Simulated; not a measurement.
# FeF6Rb2Na, a composed functional: a self-consistent calculation at fixed positions

Program: an electronic-structure code (development build), plane waves with its own PAW datasets. The cell matches entry 1518172 of the Crystallography Open Database, at 1.044 times its volume per atom.

## Input

Lengths are in Å, energies in eV and positions fractional. Keys for the starting density, mixing and convergence are left out.

```yaml
crystal:
  lattice:
    - [0.0, 4.2928221, 4.2928221]
    - [4.2928221, 0.0, 4.2928221]
    - [4.2928221, 4.2928221, 0.0]
  atoms:
    - { symbol: Fe, position: [0.0, 0.0, 0.0] }
    - { symbol: F, position: [0.7716, 0.2284, 0.2284] }
    - { symbol: F, position: [0.2284, 0.7716, 0.2284] }
    - { symbol: F, position: [0.2284, 0.7716, 0.7716] }
    - { symbol: F, position: [0.7716, 0.2284, 0.7716] }
    - { symbol: F, position: [0.2284, 0.2284, 0.7716] }
    - { symbol: F, position: [0.7716, 0.7716, 0.2284] }
    - { symbol: Rb, position: [0.25, 0.25, 0.25] }
    - { symbol: Rb, position: [0.75, 0.75, 0.75] }
    - { symbol: Na, position: [0.5, 0.5, 0.5] }
kpoints:
  mp_grid: { grid: [4, 4, 4], shift: [0.0, 0.0, 0.0] }
magnetization:
  spin_polarized: false
scf:
  occupations: { method: fermi_dirac, width: 0.061 }
  lower_state_search: "off"
hamiltonian:
  pseudopotentials: { kind: paw }
  xc:
    exchange: { pbe: { weight: 1.0, kappa: 0.76, mu: 0.2787 } }
    correlation: pbe
basis:
  ecutwfc: 420
```

## Result

- Free energy: -17479.8743 eV per cell, -1747.9874 eV per atom (its zero depends on the PAW datasets)
- Energy extrapolated to zero smearing: -17479.7940 eV per cell
- Valence electrons: 85
- k-points at the start of the run: 8
- Spin: not polarised

Electrons near each atom are the smooth valence density's integral over a sphere (radii in Å: Fe 1.40, F 0.96, Rb 1.40, Na 1.40). The spheres may overlap, only waves up to 11 Å⁻¹ are summed, and the values aren't ionic charges.

| Atom | Electrons |
|---|---|
| Fe 1 | 16.07 |
| F 2 | 6.68 |
| F 3 | 6.68 |
| F 4 | 6.68 |
| F 5 | 6.68 |
| F 6 | 6.68 |
| F 7 | 6.68 |
| Rb 8 | 7.47 |
| Rb 9 | 7.47 |
| Na 10 | 8.34 |

Long-wave Fourier components of the smooth valence density, as its integral over the cell times exp(-iG·r), in electrons:

| h k l | d, Å | Re | Im |
|---|---|---|---|
| 0 0 1 | 4.957 | 11.2 | 0.00 |
| 0 1 0 | 4.957 | 11.2 | 0.00 |
| 1 0 0 | 4.957 | 11.2 | 0.00 |
| 1 1 1 | 4.957 | 11.2 | 0.00 |
| 0 1 1 | 4.293 | 21.8 | 0.00 |
| 1 0 1 | 4.293 | 21.8 | 0.00 |
| 1 1 0 | 4.293 | 21.8 | 0.00 |
| 0 1 -1 | 3.035 | 16.2 | 0.00 |
| 1 0 -1 | 3.035 | 16.2 | 0.00 |
| 1 1 2 | 3.035 | 16.2 | 0.00 |
| 1 2 1 | 3.035 | 16.2 | 0.00 |
| 1 -1 0 | 3.035 | 16.2 | 0.00 |
| 2 1 1 | 3.035 | 16.2 | 0.00 |
| 0 1 2 | 2.589 | 2.77 | 0.00 |

This state isn't known to be the ground state.
